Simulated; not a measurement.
# Ga2CaAl2, a composed functional: a self-consistent calculation at fixed positions

Program: an electronic-structure code (development build), plane waves with its own PAW datasets. The cell is strained, with displaced atoms. It was generated, and needn't be a real material.

## Input

Lengths are in Å, energies in eV and positions fractional. Keys for the starting density, mixing and convergence are left out.

```yaml
crystal:
  lattice:
    - [-0.001909, 4.304604, 0.102156]
    - [4.289393, -0.001909, -0.01713]
    - [2.165795, 2.019831, -5.582784]
  atoms:
    - { symbol: Ga, position: [0.394687, 0.417641, 0.20653] }
    - { symbol: Ga, position: [0.631432, 0.598506, 0.826734] }
    - { symbol: Ca, position: [0.008514, 0.064735, 0.980534] }
    - { symbol: Al, position: [0.716711, 0.242431, 0.487849] }
    - { symbol: Al, position: [0.30496, 0.752869, 0.460373] }
kpoints:
  mp_grid: { grid: [3, 3, 2], shift: [0, 0, 0] }
magnetization:
  spin_polarized: false
scf:
  occupations: { method: fermi_dirac, width: 0.0824 }
hamiltonian:
  pseudopotentials: { kind: paw }
  xc: { exchange: pbe, correlation: pbe, exx: { coeff: 0.49, omega: 0.2 } }
basis:
  ecutwfc: 420
```

## Result

The hybrid ran on the mesh above. Its free energy and density were then corrected to a 5×5×3 mesh, by adding the change that a PBE run showed between the two meshes.

- Free energy: -10463.3386 eV per cell, -2092.6677 eV per atom (its zero depends on the PAW datasets)
- Valence electrons: 42
- k-points at the start of the run: 10
- Spin: not polarised

Electrons near each atom are the smooth valence density's integral over a sphere (radii in Å: Ga 1.40, Ca 1.40, Al 1.40). The spheres may overlap, only waves up to 11 Å⁻¹ are summed, and the values aren't ionic charges.

| Atom | Electrons |
|---|---|
| Ga 1 | 12.44 |
| Ga 2 | 12.21 |
| Ca 3 | 8.39 |
| Al 4 | 1.95 |
| Al 5 | 1.98 |

Long-wave Fourier components of the smooth valence density, as its integral over the cell times exp(-iG·r), in electrons:

| h k l | d, Å | Re | Im |
|---|---|---|---|
| 0 0 1 | 5.620 | 12.7 | -0.49 |
| 1 0 0 | 4.082 | -9.20 | 0.95 |
| 0 1 1 | 4.018 | -10.1 | 0.71 |
| 0 1 0 | 3.997 | -11.3 | -1.83 |
| 1 0 1 | 3.955 | -11.2 | 3.99 |
| 1 -1 0 | 3.038 | 22.3 | 1.46 |
| 1 1 1 | 3.036 | 22.0 | -6.29 |
| 1 0 -1 | 2.893 | 12.1 | -0.91 |
| 0 1 2 | 2.833 | 9.33 | -1.99 |
| 0 1 -1 | 2.811 | 7.79 | -2.51 |
| 0 0 2 | 2.810 | -6.91 | 4.13 |
| 1 0 2 | 2.762 | 6.18 | 0.62 |
| 1 -1 -1 | 2.717 | 8.83 | 1.31 |
| 1 1 0 | 2.703 | 9.34 | -2.79 |

This state isn't known to be the ground state.
